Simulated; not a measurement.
# Ho4Ge8Ir4, a composed functional: a self-consistent calculation at fixed positions

Program: an electronic-structure code (development build), plane waves with its own PAW datasets. The cell is strained, with displaced atoms. It was generated, and needn't be a real material.

## Input

Lengths are in Å, energies in eV and positions fractional. Keys for the starting density, mixing and convergence are left out.

```yaml
crystal:
  lattice:
    - [-0.009293, -0.006502, 8.615648]
    - [4.142018, -0.003804, -0.004471]
    - [2.068492, 7.826072, -4.315951]
  atoms:
    - { symbol: Ho, position: [0.228378, 0.050942, 0.972022] }
    - { symbol: Ho, position: [0.743706, 0.039931, 0.985] }
    - { symbol: Ge, position: [0.059043, 0.41611, 0.175608] }
    - { symbol: Ge, position: [0.924894, 0.55712, 0.841618] }
    - { symbol: Ge, position: [0.595032, 0.401031, 0.167583] }
    - { symbol: Ge, position: [0.436206, 0.553063, 0.861816] }
    - { symbol: Ho, position: [0.712679, 0.784611, 0.434314] }
    - { symbol: Ho, position: [0.294407, 0.205746, 0.560766] }
    - { symbol: Ge, position: [0.61796, 0.191229, 0.56616] }
    - { symbol: Ge, position: [0.054851, 0.786574, 0.431024] }
    - { symbol: Ge, position: [0.363725, 0.794541, 0.406107] }
    - { symbol: Ge, position: [0.94399, 0.193962, 0.598056] }
    - { symbol: Ir, position: [0.349781, 0.319747, 0.305268] }
    - { symbol: Ir, position: [0.068229, 0.634146, 0.695198] }
    - { symbol: Ir, position: [0.642002, 0.619603, 0.70703] }
    - { symbol: Ir, position: [0.874988, 0.383299, 0.276192] }
kpoints:
  mp_grid: { grid: [3, 5, 3], shift: [0.0, 0.0, 0.0] }
magnetization:
  spin_polarized: false
scf:
  occupations: { method: fermi_dirac, width: 0.0934 }
  lower_state_search: "off"
hamiltonian:
  pseudopotentials: { kind: paw }
  xc: { exchange: { rpw86: 0.12, b88: 0.88 }, correlation: pbesol }
basis:
  ecutwfc: 420
```

## Result

- Free energy: -127952.7721 eV per cell, -7997.0483 eV per atom (its zero depends on the PAW datasets)
- Energy extrapolated to zero smearing: -127951.5747 eV per cell
- Valence electrons: 264
- k-points at the start of the run: 23
- Spin: not polarised

Electrons near each atom are the smooth valence density's integral over a sphere (radii in Å: Ho 1.40, Ge 1.40, Ir 1.40). The spheres may overlap, only waves up to 11 Å⁻¹ are summed, and the values aren't ionic charges.

| Atom | Electrons |
|---|---|
| Ho 1 | 18.98 |
| Ho 2 | 19.01 |
| Ge 3 | 13.83 |
| Ge 4 | 13.97 |
| Ge 5 | 13.56 |
| Ge 6 | 13.09 |
| Ho 7 | 19.38 |
| Ho 8 | 19.41 |
| Ge 9 | 13.79 |
| Ge 10 | 13.52 |
| Ge 11 | 13.94 |
| Ge 12 | 13.71 |
| Ir 13 | 16.77 |
| Ir 14 | 16.69 |
| Ir 15 | 16.59 |
| Ir 16 | 16.67 |

Long-wave Fourier components of the smooth valence density, as its integral over the cell times exp(-iG·r), in electrons:

| h k l | d, Å | Re | Im |
|---|---|---|---|
| 0 0 1 | 7.825 | -32.2 | 2.33 |
| 1 0 -1 | 7.552 | 6.45 | 0.02 |
| 1 0 0 | 7.543 | 5.59 | 6.95 |
| 1 0 -2 | 4.465 | -19.2 | 2.12 |
| 1 0 1 | 4.459 | 0.18 | 6.50 |
| 2 0 -1 | 4.308 | -20.2 | -12.1 |
| 0 1 0 | 4.006 | -19.8 | -14.5 |
| 0 1 1 | 4.002 | -20.0 | -8.57 |
| 0 0 2 | 3.912 | 15.4 | 9.53 |
| 2 0 -2 | 3.776 | -4.87 | 7.72 |
| 2 0 0 | 3.771 | -14.3 | -2.34 |
| 1 -1 -1 | 3.736 | -9.92 | -0.66 |
| 1 1 0 | 3.730 | -18.6 | -2.37 |
| 1 -1 0 | 3.373 | 6.60 | -11.8 |

This state isn't known to be the ground state.
